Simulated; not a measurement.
# YKAg2, a composed functional: a self-consistent calculation at fixed positions

Program: an electronic-structure code (development build), plane waves with its own PAW datasets. The cell is a known structure type with other elements put in, at an estimated volume, with no exact symmetry. It was generated, and needn't be a real material.

## Input

Lengths are in Å, energies in eV and positions fractional. Keys for the starting density, mixing and convergence are left out.

```yaml
crystal:
  lattice:
    - [4.06464915, -0.0409831, 0.05539503]
    - [-2.06781777, 3.66626291, -0.03542255]
    - [0.12414178, -2.44669049, 7.41600917]
  atoms:
    - { symbol: "Y", position: [0.547988, 0.040179, 0.50749] }
    - { symbol: K, position: [0.006799, 0.983403, 0.997061] }
    - { symbol: Ag, position: [0.2517, 0.463037, 0.697864] }
    - { symbol: Ag, position: [0.761808, 0.552998, 0.290037] }
kpoints:
  mp_grid: { grid: [5, 5, 3], shift: [0.0, 0.0, 0.0] }
magnetization:
  spin_polarized: false
scf:
  occupations: { method: fermi_dirac }
  lower_state_search: "off"
hamiltonian:
  pseudopotentials: { kind: paw }
  xc: { exchange: { pbe: 0.11, rpbe: 0.89 }, correlation: lda }
basis:
  ecutwfc: 420
```

## Result

- Free energy: -20762.1508 eV per cell, -5190.5377 eV per atom (its zero depends on the PAW datasets)
- Energy extrapolated to zero smearing: -20762.1124 eV per cell
- Valence electrons: 58
- k-points at the start of the run: 38
- Spin: not polarised

Electrons near each atom are the smooth valence density's integral over a sphere (radii in Å: Y 1.40, K 1.40, Ag 1.40). The spheres may overlap, only waves up to 11 Å⁻¹ are summed, and the values aren't ionic charges.

| Atom | Electrons |
|---|---|
| Y 1 | 8.98 |
| K 2 | 7.90 |
| Ag 3 | 18.24 |
| Ag 4 | 18.18 |

Long-wave Fourier components of the smooth valence density, as its integral over the cell times exp(-iG·r), in electrons:

| h k l | d, Å | Re | Im |
|---|---|---|---|
| 0 0 1 | 7.409 | -11.7 | 0.21 |
| 0 0 2 | 3.704 | -11.7 | -2.23 |
| 0 1 -1 | 3.599 | -0.11 | 1.73 |
| 1 -1 0 | 3.519 | 6.58 | -0.49 |
| 1 0 0 | 3.488 | 0.83 | 1.51 |
| 0 1 0 | 3.460 | -15.1 | 0.41 |
| 1 -1 1 | 3.433 | -16.0 | -2.58 |
| 1 0 -1 | 3.335 | -15.0 | 0.29 |
| 0 1 -2 | 3.053 | 34.7 | -3.58 |
| 1 0 1 | 3.003 | 34.0 | -2.00 |
| 1 -1 -1 | 2.974 | 31.7 | -1.48 |
| 1 -1 2 | 2.824 | 7.67 | 0.85 |
| 0 1 1 | 2.813 | 13.1 | 1.89 |
| 1 0 -2 | 2.731 | 12.1 | -0.83 |

This state isn't known to be the ground state.
